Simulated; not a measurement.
# MgS, r2SCAN: a self-consistent calculation at fixed positions

Program: an electronic-structure code (development build), plane waves with its own PAW datasets. The cell is a known structure type with other elements put in, at an estimated volume. It was generated, and needn't be a real material.

## Input

Lengths are in Å, energies in eV and positions fractional. Keys for the starting density, mixing and convergence are left out.

```yaml
crystal:
  lattice:
    - [0.0, 2.650751, 2.650751]
    - [2.650751, 0.0, 2.650751]
    - [2.650751, 2.650751, 0.0]
  atoms:
    - { symbol: Mg, position: [0.0, 0.0, 0.0] }
    - { symbol: S, position: [0.5, 0.5, 0.5] }
kpoints:
  mp_grid: { grid: [6, 6, 6], shift: [0.0, 0.0, 0.0] }
magnetization:
  spin_polarized: false
scf:
  occupations: { method: cold, width: 0.0729 }
  lower_state_search: "off"
hamiltonian:
  pseudopotentials: { kind: paw }
  xc: r2scan
basis:
  ecutwfc: 500
```

## Result

- Free energy: -2835.5475 eV per cell, -1417.7738 eV per atom (its zero depends on the PAW datasets)
- Energy extrapolated to zero smearing: -2835.5475 eV per cell
- Valence electrons: 16
- k-points at the start of the run: 16
- Spin: not polarised

Electrons near each atom are the smooth valence density's integral over a sphere (radii in Å: Mg 1.40, S 1.32). The spheres may overlap, only waves up to 11 Å⁻¹ are summed, and the values aren't ionic charges.

| Atom | Electrons |
|---|---|
| Mg 1 | 8.86 |
| S 2 | 5.46 |

Long-wave Fourier components of the smooth valence density, as its integral over the cell times exp(-iG·r), in electrons:

| h k l | d, Å | Re | Im |
|---|---|---|---|
| 0 0 1 | 3.061 | 4.30 | 0.00 |
| 0 1 0 | 3.061 | 4.30 | 0.00 |
| 1 0 0 | 3.061 | 4.30 | 0.00 |
| 1 1 1 | 3.061 | 4.30 | 0.00 |
| 0 1 1 | 2.651 | 8.75 | 0.00 |
| 1 0 1 | 2.651 | 8.75 | 0.00 |
| 1 1 0 | 2.651 | 8.75 | 0.00 |
| 0 1 -1 | 1.874 | 6.04 | 0.00 |
| 1 0 -1 | 1.874 | 6.04 | 0.00 |
| 1 1 2 | 1.874 | 6.04 | 0.00 |
| 1 2 1 | 1.874 | 6.04 | 0.00 |
| 1 -1 0 | 1.874 | 6.04 | 0.00 |
| 2 1 1 | 1.874 | 6.04 | 0.00 |
| 0 1 2 | 1.599 | 4.85 | 0.00 |

This state isn't known to be the ground state.
